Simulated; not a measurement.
# MnSb2O6, PBE +U: a self-consistent calculation at fixed positions

Program: an electronic-structure code (development build), plane waves with its own PAW datasets. The cell is strained, with displaced atoms. It was generated, and needn't be a real material.

## Input

Lengths are in Å, energies in eV and positions fractional. Keys for the starting density, mixing and convergence are left out.

```yaml
crystal:
  lattice:
    - [5.149455, -0.105204, -5.2e-05]
    - [-2.665832, 4.496193, -0.110799]
    - [-4.7e-05, -0.114606, 4.557929]
  atoms:
    - { symbol: Mn, position: [0.04354, 0.010105, 0.025588], spin: 4.5 }
    - { symbol: Sb, position: [0.321922, 0.664353, 0.513993] }
    - { symbol: Sb, position: [0.668898, 0.322229, 0.488814] }
    - { symbol: O, position: [0.337838, 0.996095, 0.252699] }
    - { symbol: O, position: [0.977791, 0.32843, 0.298562] }
    - { symbol: O, position: [0.633697, 0.608302, 0.28421] }
    - { symbol: O, position: [0.016427, 0.658241, 0.735476] }
    - { symbol: O, position: [0.647535, 0.022287, 0.740418] }
    - { symbol: O, position: [0.331768, 0.345664, 0.738474] }
kpoints:
  mp_grid: { grid: [4, 4, 4], shift: [0.0, 0.5, 0.5] }
magnetization:
  spin_polarized: true
scf:
  occupations: { method: fermi_dirac }
hamiltonian:
  pseudopotentials: { kind: paw }
  xc: pbe
  hubbard:
    sites: [{ species: Mn, l: d, u_eff: 1.98 }]
    projectors: all-electron-ortho-atomic
basis:
  ecutwfc: 420
```

## Result

- Free energy: -20267.3674 eV per cell, -2251.9297 eV per atom (its zero depends on the PAW datasets)
- Energy extrapolated to zero smearing: -20267.3673 eV per cell
- Valence electrons: 81
- k-points at the start of the run: 32
- Spin: collinear
- Total spin moment of the cell: about 5.0 μB

Electrons near each atom are the smooth valence density's integral over a sphere (radii in Å: Mn 1.40, Sb 1.40, O 0.95). The spheres may overlap, only waves up to 11 Å⁻¹ are summed, and the values aren't ionic charges. The spin moments are the program's own, from other spheres that don't overlap.

| Atom | Electrons | Spin moment, μB |
|---|---|---|
| Mn 1 | 14.29 | 3.84 |
| Sb 2 | 14.11 | 0.01 |
| Sb 3 | 14.53 | 0.01 |
| O 4 | 5.84 | 0.03 |
| O 5 | 5.94 | 0.03 |
| O 6 | 5.79 | 0.03 |
| O 7 | 5.86 | 0.03 |
| O 8 | 5.78 | 0.03 |
| O 9 | 5.74 | 0.03 |

Eigenvalues of the Hubbard occupation matrices (spin up; spin down):

- Mn 1 3d: 0.97 0.99 0.99 0.99 1.00; 0.02 0.03 0.04 0.09 0.11

Long-wave Fourier components of the smooth valence density, as its integral over the cell times exp(-iG·r), in electrons:

| h k l | d, Å | Re | Im |
|---|---|---|---|
| 0 0 1 | 4.554 | -14.3 | -1.38 |
| 1 -1 0 | 4.533 | -3.05 | -3.35 |
| 0 1 0 | 4.437 | -0.33 | -3.14 |
| 1 0 0 | 4.375 | -0.05 | -4.36 |
| 0 1 -1 | 3.260 | 22.6 | 1.70 |
| 1 -1 1 | 3.252 | 17.9 | -5.83 |
| 1 0 -1 | 3.196 | 16.0 | -2.33 |
| 1 -1 -1 | 3.174 | 23.1 | -0.47 |
| 1 0 1 | 3.115 | 19.1 | -4.40 |
| 0 1 1 | 3.101 | 18.5 | -1.11 |
| 1 -2 0 | 2.611 | 10.1 | -1.86 |
| 2 -1 0 | 2.573 | 11.7 | -4.68 |
| 1 1 0 | 2.520 | 15.1 | -2.56 |
| 1 -2 1 | 2.309 | -20.4 | -0.65 |

This state isn't known to be the ground state.
